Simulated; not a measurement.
# Pb2Ti2O6, r2SCAN: a self-consistent calculation at fixed positions

Program: an electronic-structure code (development build), plane waves with its own PAW datasets. The cell matches entry 2107526 of the Crystallography Open Database, at 1.007 times its volume per atom.

## Input

Lengths are in Å, energies in eV and positions fractional. Keys for the starting density, mixing and convergence are left out.

```yaml
crystal:
  lattice:
    - [3.95211551, 0.0, 4.04892655]
    - [0.0, 3.95211551, 0.0]
    - [3.95211551, 0.0, -4.04892655]
  atoms:
    - { symbol: Pb, position: [0.0, 0.0, 0.0] }
    - { symbol: Pb, position: [0.5, 0.0, 0.5] }
    - { symbol: Ti, position: [0.0125, 0.5, 0.4875] }
    - { symbol: Ti, position: [0.5125, 0.5, 0.9875] }
    - { symbol: O, position: [0.286, 0.5, 0.214] }
    - { symbol: O, position: [0.786, 0.5, 0.714] }
    - { symbol: O, position: [0.036, 0.0, 0.464] }
    - { symbol: O, position: [0.536, 0.0, 0.964] }
    - { symbol: O, position: [0.286, 0.5, 0.714] }
    - { symbol: O, position: [0.786, 0.5, 0.214] }
kpoints:
  mp_grid: { grid: [3, 5, 3], shift: [0.0, 0.0, 0.0] }
magnetization:
  spin_polarized: true
scf:
  occupations: { method: cold, width: 0.2946 }
hamiltonian:
  pseudopotentials: { kind: paw }
  xc: r2scan
basis:
  ecutwfc: 500
```

## Result

- Free energy: -32271.6406 eV per cell, -3227.1641 eV per atom (its zero depends on the PAW datasets)
- Energy extrapolated to zero smearing: -32271.6406 eV per cell
- Valence electrons: 88
- k-points at the start of the run: 12
- Spin: collinear, with every site's spin moment under 0.01 μB

Electrons near each atom are the smooth valence density's integral over a sphere (radii in Å: Pb 1.40, Ti 1.40, O 0.95). The spheres may overlap, only waves up to 11 Å⁻¹ are summed, and the values aren't ionic charges.

| Atom | Electrons |
|---|---|
| Pb 1 | 11.77 |
| Pb 2 | 11.77 |
| Ti 3 | 11.81 |
| Ti 4 | 11.81 |
| O 5 | 5.72 |
| O 6 | 5.72 |
| O 7 | 5.72 |
| O 8 | 5.72 |
| O 9 | 5.73 |
| O 10 | 5.73 |

Long-wave Fourier components of the smooth valence density, as its integral over the cell times exp(-iG·r), in electrons:

| h k l | d, Å | Re | Im |
|---|---|---|---|
| 1 0 -1 | 4.049 | -7.48 | 7.14 |
| 0 1 0 | 3.952 | -8.68 | 0.00 |
| 1 0 1 | 3.952 | -8.68 | 0.00 |
| 0 0 2 | 2.828 | 19.6 | -1.68 |
| 1 1 -1 | 2.828 | 19.6 | 1.68 |
| 1 -1 -1 | 2.828 | 19.6 | 1.68 |
| 2 0 0 | 2.828 | 19.6 | 1.68 |
| 1 1 1 | 2.795 | 18.6 | 0.00 |
| 1 -1 1 | 2.795 | 18.6 | 0.00 |
| 2 1 0 | 2.300 | 19.3 | -7.85 |
| 2 -1 0 | 2.300 | 19.3 | -7.85 |
| 0 1 2 | 2.300 | 19.3 | 7.85 |
| 0 1 -2 | 2.300 | 19.3 | -7.85 |
| 2 0 -2 | 2.025 | 29.4 | -17.7 |

This state isn't known to be the ground state.
